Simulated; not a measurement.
# Ba3O8P2, a composed functional: a self-consistent calculation at fixed positions

Program: an electronic-structure code (development build), plane waves with its own PAW datasets. The cell is strained, with displaced atoms. It was generated, and needn't be a real material.

## Input

Lengths are in Å, energies in eV and positions fractional. Keys for the starting density, mixing and convergence are left out.

```yaml
crystal:
  lattice:
    - [1.954474, -5.016013, 0.002148]
    - [1.95748, -2.124041, -4.538415]
    - [5.457355, 5.015688, -0.007261]
  atoms:
    - { symbol: Ba, position: [0.412554, 0.789577, 0.613513] }
    - { symbol: Ba, position: [0.594577, 0.197688, 0.382824] }
    - { symbol: O, position: [0.666602, 0.663431, 0.015233] }
    - { symbol: O, position: [0.295011, 0.354896, 0.986219] }
    - { symbol: Ba, position: [0.998631, 0.978728, 0.994994] }
    - { symbol: O, position: [0.019207, 0.258515, 0.320753] }
    - { symbol: O, position: [0.037299, 0.707873, 0.30461] }
    - { symbol: O, position: [0.555265, 0.71877, 0.310931] }
    - { symbol: O, position: [0.968969, 0.739282, 0.682739] }
    - { symbol: O, position: [0.411913, 0.288285, 0.67929] }
    - { symbol: O, position: [0.96718, 0.286494, 0.681511] }
    - { symbol: P, position: [0.836024, 0.570171, 0.237789] }
    - { symbol: P, position: [0.17578, 0.413799, 0.768625] }
kpoints:
  mp_grid: { grid: [4, 4, 3], shift: [0.5, 0.5, 0.0] }
magnetization:
  spin_polarized: false
scf:
  occupations: { method: gaussian, width: 0.2599 }
  lower_state_search: "off"
hamiltonian:
  pseudopotentials: { kind: paw }
  xc:
    exchange: { pbe: { weight: 1.0, kappa: 0.97, mu: 0.1579 } }
    correlation: { pbe: { weight: 1.0, beta: 0.0461 } }
basis:
  ecutwfc: 420
```

## Result

- Free energy: -23724.1576 eV per cell, -1824.9352 eV per atom (its zero depends on the PAW datasets)
- Energy extrapolated to zero smearing: -23724.1576 eV per cell
- Valence electrons: 88
- k-points at the start of the run: 24
- Spin: not polarised

Electrons near each atom are the smooth valence density's integral over a sphere (radii in Å: Ba 1.40, O 0.95, P 1.39). The spheres may overlap, only waves up to 11 Å⁻¹ are summed, and the values aren't ionic charges.

| Atom | Electrons |
|---|---|
| Ba 1 | 7.49 |
| Ba 2 | 7.48 |
| O 3 | 5.92 |
| O 4 | 5.96 |
| Ba 5 | 7.41 |
| O 6 | 6.04 |
| O 7 | 5.93 |
| O 8 | 5.86 |
| O 9 | 5.99 |
| O 10 | 5.96 |
| O 11 | 5.93 |
| P 12 | 10.32 |
| P 13 | 10.70 |

Long-wave Fourier components of the smooth valence density, as the integral over the cell of the density times exp(-iG·r), in electrons:

| h k l | d, Å | Re | Im |
|---|---|---|---|
| 0 0 1 | 6.726 | -5.48 | -0.21 |
| 1 0 -1 | 4.544 | -5.75 | -0.93 |
| 1 1 0 | 4.542 | -6.46 | 0.13 |
| 0 1 0 | 4.538 | -7.51 | 1.07 |
| 0 1 1 | 4.234 | 4.51 | 1.59 |
| 1 0 0 | 4.231 | 5.92 | -1.06 |
| 1 1 -1 | 4.229 | 4.76 | 1.79 |
| 1 0 -2 | 3.426 | -6.45 | -0.30 |
| 1 1 1 | 3.425 | -6.91 | -0.17 |
| 0 1 -1 | 3.420 | -7.20 | 1.51 |
| 0 0 2 | 3.363 | -8.75 | -0.54 |
| 0 1 2 | 3.054 | 7.39 | 0.65 |
| 1 0 1 | 3.050 | 7.32 | 0.27 |
| 1 1 -2 | 3.049 | 6.01 | -0.86 |

This state isn't known to be the ground state.
